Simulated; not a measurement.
# Y2Au, a composed functional: a self-consistent calculation at fixed positions

Program: an electronic-structure code (development build), plane waves with its own PAW datasets. The cell is a known structure type with other elements put in, at an estimated volume. It was generated, and needn't be a real material.

## Input

Lengths are in Å, energies in eV and positions fractional. Keys for the starting density, mixing and convergence are left out.

```yaml
crystal:
  lattice:
    - [0.0, 3.657935, 0.0]
    - [3.657935, 0.0, 0.0]
    - [1.828968, 1.828968, -6.428218]
  atoms:
    - { symbol: "Y", position: [0.34, 0.34, 0.32] }
    - { symbol: "Y", position: [0.66, 0.66, 0.68] }
    - { symbol: Au, position: [0.0, 0.0, 0.0] }
kpoints:
  mp_grid: { grid: [5, 5, 3], shift: [0.0, 0.0, 0.5] }
magnetization:
  spin_polarized: false
scf:
  occupations: { method: fermi_dirac }
  lower_state_search: "off"
hamiltonian:
  pseudopotentials: { kind: paw }
  xc: { exchange: slater, correlation: pbe }
basis:
  ecutwfc: 420
```

## Result

- Free energy: -20176.3248 eV per cell, -6725.4416 eV per atom (its zero depends on the PAW datasets)
- Energy extrapolated to zero smearing: -20176.2513 eV per cell
- Valence electrons: 41
- k-points at the start of the run: 24
- Spin: not polarised

Electrons near each atom are the smooth valence density's integral over a sphere (radii in Å: Y 1.40, Au 1.40). The spheres may overlap, only waves up to 11 Å⁻¹ are summed, and the values aren't ionic charges.

| Atom | Electrons |
|---|---|
| Y 1 | 8.78 |
| Y 2 | 8.78 |
| Au 3 | 17.68 |

Long-wave Fourier components of the smooth valence density, as the integral over the cell of the density times exp(-iG·r), in electrons:

| h k l | d, Å | Re | Im |
|---|---|---|---|
| 0 0 1 | 6.428 | 9.28 | 0.00 |
| 0 1 0 | 3.518 | 6.73 | 0.00 |
| 0 1 1 | 3.518 | 6.73 | 0.00 |
| 1 0 0 | 3.518 | 6.73 | 0.00 |
| 1 0 1 | 3.518 | 6.73 | 0.00 |
| 0 0 2 | 3.214 | 5.25 | 0.00 |
| 0 1 -1 | 2.782 | 20.2 | 0.00 |
| 1 0 -1 | 2.782 | 20.2 | 0.00 |
| 0 1 2 | 2.782 | 20.2 | 0.00 |
| 1 0 2 | 2.782 | 20.2 | 0.00 |
| 1 1 1 | 2.587 | 18.6 | 0.00 |
| 1 -1 0 | 2.587 | 18.6 | 0.00 |
| 1 1 0 | 2.400 | 5.85 | 0.00 |
| 1 1 2 | 2.400 | 5.84 | 0.00 |

This state isn't known to be the ground state.
